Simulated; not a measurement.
# PaNa3F8, a composed functional +U: a self-consistent calculation at fixed positions

Program: an electronic-structure code (development build), plane waves with its own PAW datasets. The cell is strained, with displaced atoms. It was generated, and needn't be a real material.

## Input

Lengths are in Å, energies in eV and positions fractional. Keys for the starting density, mixing and convergence are left out.

```yaml
crystal:
  lattice:
    - [0.012403, 5.64708, 0.021608]
    - [5.652467, 0.012403, 0.004264]
    - [2.828177, 2.808166, -5.592943]
  atoms:
    - { symbol: Pa, position: [0.059711, 0.987923, 0.972469] }
    - { symbol: Na, position: [0.75976, 0.216988, 0.514025] }
    - { symbol: Na, position: [0.235307, 0.789853, 0.496186] }
    - { symbol: F, position: [0.360715, 0.367406, 0.760442] }
    - { symbol: F, position: [0.329743, 0.851685, 0.758374] }
    - { symbol: F, position: [0.864451, 0.888234, 0.764307] }
    - { symbol: F, position: [0.960778, 0.328999, 0.733683] }
    - { symbol: F, position: [0.587644, 0.13179, 0.22737] }
    - { symbol: F, position: [0.660846, 0.644372, 0.217633] }
    - { symbol: F, position: [0.113498, 0.632279, 0.21356] }
    - { symbol: F, position: [0.115236, 0.168451, 0.205748] }
    - { symbol: Na, position: [0.466848, 0.489253, 0.043697] }
kpoints:
  mp_grid: { grid: [4, 4, 3], shift: [0.5, 0.0, 0.0] }
magnetization:
  spin_polarized: false
scf:
  occupations: { method: fermi_dirac, width: 0.1298 }
  lower_state_search: "off"
hamiltonian:
  pseudopotentials: { kind: paw }
  xc: { exchange: r2scan, correlation: pbe }
  hubbard:
    projectors: all-electron-ortho-atomic
    sites: [{ species: Pa, l: f, u_eff: 3.54 }]
basis:
  ecutwfc: 500
```

## Result

- Free energy: -24615.0522 eV per cell, -2051.2544 eV per atom (its zero depends on the PAW datasets)
- Energy extrapolated to zero smearing: -24615.0522 eV per cell
- Valence electrons: 96
- k-points at the start of the run: 24
- Spin: not polarised

Electrons near each atom are the smooth valence density's integral over a sphere (radii in Å: Pa 1.40, Na 1.40, F 0.96). The spheres may overlap, only waves up to 11 Å⁻¹ are summed, and the values aren't ionic charges.

| Atom | Electrons |
|---|---|
| Pa 1 | 9.50 |
| Na 2 | 8.25 |
| Na 3 | 8.28 |
| F 4 | 6.75 |
| F 5 | 6.82 |
| F 6 | 6.76 |
| F 7 | 6.76 |
| F 8 | 6.72 |
| F 9 | 6.72 |
| F 10 | 6.79 |
| F 11 | 6.75 |
| Na 12 | 8.41 |

Eigenvalues of the Hubbard occupation matrices (for one spin):

- Pa 1 5f: 0.04 0.05 0.06 0.06 0.08 0.09 0.15

Long-wave Fourier components of the smooth valence density, as its integral over the cell times exp(-iG·r), in electrons:

| h k l | d, Å | Re | Im |
|---|---|---|---|
| 0 0 1 | 5.606 | 6.91 | 0.24 |
| 1 0 0 | 5.059 | 5.28 | -8.32 |
| 0 1 0 | 5.050 | 4.54 | -1.79 |
| 0 1 1 | 5.044 | -1.39 | 6.65 |
| 1 0 1 | 5.028 | 3.30 | 0.94 |
| 1 1 1 | 4.004 | -1.70 | 5.48 |
| 1 -1 0 | 3.986 | 1.27 | 1.46 |
| 1 1 0 | 3.268 | 21.1 | 1.33 |
| 1 -1 -1 | 3.255 | 31.0 | -1.87 |
| 1 1 2 | 3.248 | 25.9 | -1.87 |
| 1 -1 1 | 3.242 | 20.6 | -0.50 |
| 1 0 -1 | 3.127 | -6.06 | -8.99 |
| 0 1 -1 | 3.119 | -5.66 | -3.91 |
| 0 1 2 | 3.115 | -2.51 | 8.05 |

This state isn't known to be the ground state.
